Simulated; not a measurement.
# Na2Mn2Pb2, RPBE with spin-orbit coupling: a self-consistent calculation at fixed positions

Program: an electronic-structure code (development build), plane waves with its own PAW datasets. The cell is a known structure type with other elements put in, at an estimated volume. It was generated, and needn't be a real material.

## Input

Lengths are in Å, energies in eV and positions fractional. Keys for the starting density, mixing and convergence are left out.

```yaml
crystal:
  lattice:
    - [4.45529, 0.0, 0.0]
    - [0.0, 4.45529, 0.0]
    - [0.0, 0.0, 7.946551]
  atoms:
    - { symbol: Na, position: [0.25, 0.25, 0.618] }
    - { symbol: Na, position: [0.75, 0.75, 0.382] }
    - { symbol: Mn, position: [0.25, 0.25, 0.217] }
    - { symbol: Mn, position: [0.75, 0.75, 0.783] }
    - { symbol: Pb, position: [0.75, 0.25, 0.0] }
    - { symbol: Pb, position: [0.25, 0.75, 0.0] }
kpoints:
  mp_grid: { grid: [4, 4, 3], shift: [0.5, 0.5, 0.5] }
magnetization:
  noncollinear: true
  spin_orbit: true
scf:
  occupations: { method: fermi_dirac, width: 0.0492 }
hamiltonian:
  pseudopotentials: { kind: paw_fr }
  xc: rpbe
basis:
  ecutwfc: 420
```

## Result

- Free energy: -34699.5258 eV per cell, -5783.2543 eV per atom (its zero depends on the PAW datasets)
- Energy extrapolated to zero smearing: -34699.4567 eV per cell
- Valence electrons: 76
- k-points at the start of the run: 6
- Spin: spinor wavefunctions, with every site's spin moment under 0.01 μB

Electrons near each atom are the smooth valence density's integral over a sphere (radii in Å: Na 1.40, Mn 1.40, Pb 1.40). The spheres may overlap, only waves up to 11 Å⁻¹ are summed, and the values aren't ionic charges.

| Atom | Electrons |
|---|---|
| Na 1 | 8.23 |
| Na 2 | 8.23 |
| Mn 3 | 14.13 |
| Mn 4 | 14.13 |
| Pb 5 | 12.17 |
| Pb 6 | 12.17 |

Long-wave Fourier components of the smooth valence density, as its integral over the cell times exp(-iG·r), in electrons:

| h k l | d, Å | Re | Im |
|---|---|---|---|
| 0 0 1 | 7.947 | 18.6 | 0.00 |
| 0 0 2 | 3.973 | -1.53 | 0.00 |
| 0 1 1 | 3.886 | -13.4 | 0.00 |
| 0 1 -1 | 3.886 | 13.4 | 0.00 |
| 1 0 1 | 3.886 | -13.4 | 0.00 |
| 1 0 -1 | 3.886 | 13.4 | 0.00 |
| 1 1 0 | 3.150 | -19.1 | 0.00 |
| 1 -1 0 | 3.150 | 19.1 | 0.00 |
| 0 1 2 | 2.965 | -21.7 | 0.00 |
| 0 1 -2 | 2.965 | 21.7 | 0.00 |
| 1 0 2 | 2.965 | -21.7 | 0.00 |
| 1 0 -2 | 2.965 | 21.7 | 0.00 |
| 1 1 1 | 2.929 | 20.0 | 0.00 |
| 1 1 -1 | 2.929 | 20.0 | 0.00 |

This state isn't known to be the ground state.
